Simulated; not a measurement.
# Ga2Be, a composed functional: a self-consistent calculation at fixed positions

Program: an electronic-structure code (development build), plane waves with its own PAW datasets. The cell is a known structure type with other elements put in, then strained and with its atoms displaced. It was generated, and needn't be a real material.

## Input

Lengths are in Å, energies in eV and positions fractional. Keys for the starting density, mixing and convergence are left out.

```yaml
crystal:
  lattice:
    - [3.663128, 0.004125, 0.009958]
    - [-1.827992, 3.178668, -0.010756]
    - [0.009708, -0.006503, 3.560539]
  atoms:
    - { symbol: Ga, position: [0.321397, 0.685275, 0.498588] }
    - { symbol: Ga, position: [0.649505, 0.308042, 0.529942] }
    - { symbol: Be, position: [0.981864, 0.983098, 0.017925] }
kpoints:
  mp_grid: { grid: [6, 6, 5], shift: [0.5, 0.5, 0.5] }
magnetization:
  spin_polarized: false
scf:
  occupations: { method: fermi_dirac }
  lower_state_search: "off"
hamiltonian:
  pseudopotentials: { kind: paw }
  xc: { exchange: r2scan, correlation: pbesol }
basis:
  ecutwfc: 500
```

## Result

- Free energy: -7681.1066 eV per cell, -2560.3689 eV per atom (its zero depends on the PAW datasets)
- Energy extrapolated to zero smearing: -7681.0965 eV per cell
- Valence electrons: 28
- k-points at the start of the run: 90
- Spin: not polarised

Electrons near each atom are the smooth valence density's integral over a sphere (radii in Å: Ga 1.40, Be 1.31). The spheres may overlap, only waves up to 11 Å⁻¹ are summed, and the values aren't ionic charges.

| Atom | Electrons |
|---|---|
| Ga 1 | 12.94 |
| Ga 2 | 12.94 |
| Be 3 | 1.46 |

Long-wave Fourier components of the smooth valence density, as its integral over the cell times exp(-iG·r), in electrons:

| h k l | d, Å | Re | Im |
|---|---|---|---|
| 0 0 1 | 3.561 | -19.0 | 1.69 |
| 0 1 0 | 3.181 | -6.50 | -0.08 |
| 1 0 0 | 3.178 | -9.08 | -0.82 |
| 1 -1 0 | 3.171 | -10.7 | -0.80 |
| 0 1 -1 | 2.376 | 4.55 | 0.53 |
| 1 -1 1 | 2.376 | 10.8 | -0.23 |
| 1 0 1 | 2.374 | 6.87 | 0.01 |
| 0 1 1 | 2.368 | 7.40 | -0.49 |
| 1 0 -1 | 2.367 | 9.33 | 1.72 |
| 1 -1 -1 | 2.361 | 8.20 | 1.32 |
| 1 1 0 | 1.837 | 12.4 | 1.40 |
| 1 -2 0 | 1.833 | 12.2 | 0.60 |
| 2 -1 0 | 1.831 | 12.4 | 2.03 |
| 0 0 2 | 1.780 | 12.1 | -2.19 |

This state isn't known to be the ground state.
